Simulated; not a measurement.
# CrKRb2F6, PBEsol +U: a self-consistent calculation at fixed positions

Program: an electronic-structure code (development build), plane waves with its own PAW datasets. The cell is a known structure type with other elements put in, at an estimated volume. It was generated, and needn't be a real material.

## Input

Lengths are in Å, energies in eV and positions fractional. Keys for the starting density, mixing and convergence are left out.

```yaml
crystal:
  lattice:
    - [0.0, 4.51160632, 4.51160632]
    - [4.51160632, 0.0, 4.51160632]
    - [4.51160632, 4.51160632, 0.0]
  atoms:
    - { symbol: Cr, position: [0.0, 0.0, 0.0] }
    - { symbol: K, position: [0.5, 0.5, 0.5] }
    - { symbol: Rb, position: [0.25, 0.25, 0.25] }
    - { symbol: Rb, position: [0.75, 0.75, 0.75] }
    - { symbol: F, position: [0.228, 0.228, 0.772] }
    - { symbol: F, position: [0.772, 0.772, 0.228] }
    - { symbol: F, position: [0.772, 0.228, 0.228] }
    - { symbol: F, position: [0.228, 0.772, 0.772] }
    - { symbol: F, position: [0.228, 0.772, 0.228] }
    - { symbol: F, position: [0.772, 0.228, 0.772] }
kpoints:
  mp_grid: { grid: [4, 4, 4], shift: [0.0, 0.0, 0.0] }
magnetization:
  spin_polarized: true
scf:
  occupations: { method: fermi_dirac }
hamiltonian:
  pseudopotentials: { kind: paw }
  xc: pbesol
  hubbard:
    projectors: all-electron-ortho-atomic
    sites:
      - { species: Cr, l: d, u_eff: 2.55 }
      - { species: F, l: p, u_eff: 0.0 }
    v: [{ species: [Cr, F], l: [d, p], v: 0.88, r_cut: 2.469 }]
basis:
  ecutwfc: 420
```

## Result

- Free energy: -16111.6900 eV per cell, -1611.1690 eV per atom (its zero depends on the PAW datasets)
- Energy extrapolated to zero smearing: -16111.6900 eV per cell
- Valence electrons: 83
- k-points at the start of the run: 8
- Spin: collinear
- Total spin moment of the cell: about 3.0 μB

Electrons near each atom are the smooth valence density's integral over a sphere (radii in Å: Cr 1.40, K 1.40, Rb 1.40, F 0.96). The spheres may overlap, only waves up to 11 Å⁻¹ are summed, and the values aren't ionic charges. The spin moments are the program's own, from other spheres that don't overlap.

| Atom | Electrons | Spin moment, μB |
|---|---|---|
| Cr 1 | 13.24 | 2.53 |
| K 2 | 7.97 | 0.00 |
| Rb 3 | 7.43 | 0.00 |
| Rb 4 | 7.43 | 0.00 |
| F 5 | 6.66 | 0.00 |
| F 6 | 6.66 | 0.00 |
| F 7 | 6.66 | 0.00 |
| F 8 | 6.66 | 0.00 |
| F 9 | 6.66 | 0.00 |
| F 10 | 6.66 | 0.00 |

Long-wave Fourier components of the smooth valence density, as its integral over the cell times exp(-iG·r), in electrons:

| h k l | d, Å | Re | Im |
|---|---|---|---|
| 0 0 1 | 5.210 | 10.0 | 0.00 |
| 0 1 0 | 5.210 | 10.0 | 0.00 |
| 1 0 0 | 5.210 | 10.0 | 0.00 |
| 1 1 1 | 5.210 | 10.0 | 0.00 |
| 0 1 1 | 4.512 | 19.0 | 0.00 |
| 1 0 1 | 4.512 | 19.0 | 0.00 |
| 1 1 0 | 4.512 | 19.0 | 0.00 |
| 1 2 1 | 3.190 | 13.3 | 0.00 |
| 2 1 1 | 3.190 | 13.3 | 0.00 |
| 0 1 -1 | 3.190 | 13.3 | 0.00 |
| 1 0 -1 | 3.190 | 13.3 | 0.00 |
| 1 1 2 | 3.190 | 13.3 | 0.00 |
| 1 -1 0 | 3.190 | 13.3 | 0.00 |
| 0 1 2 | 2.721 | 2.65 | 0.00 |

This state isn't known to be the ground state.
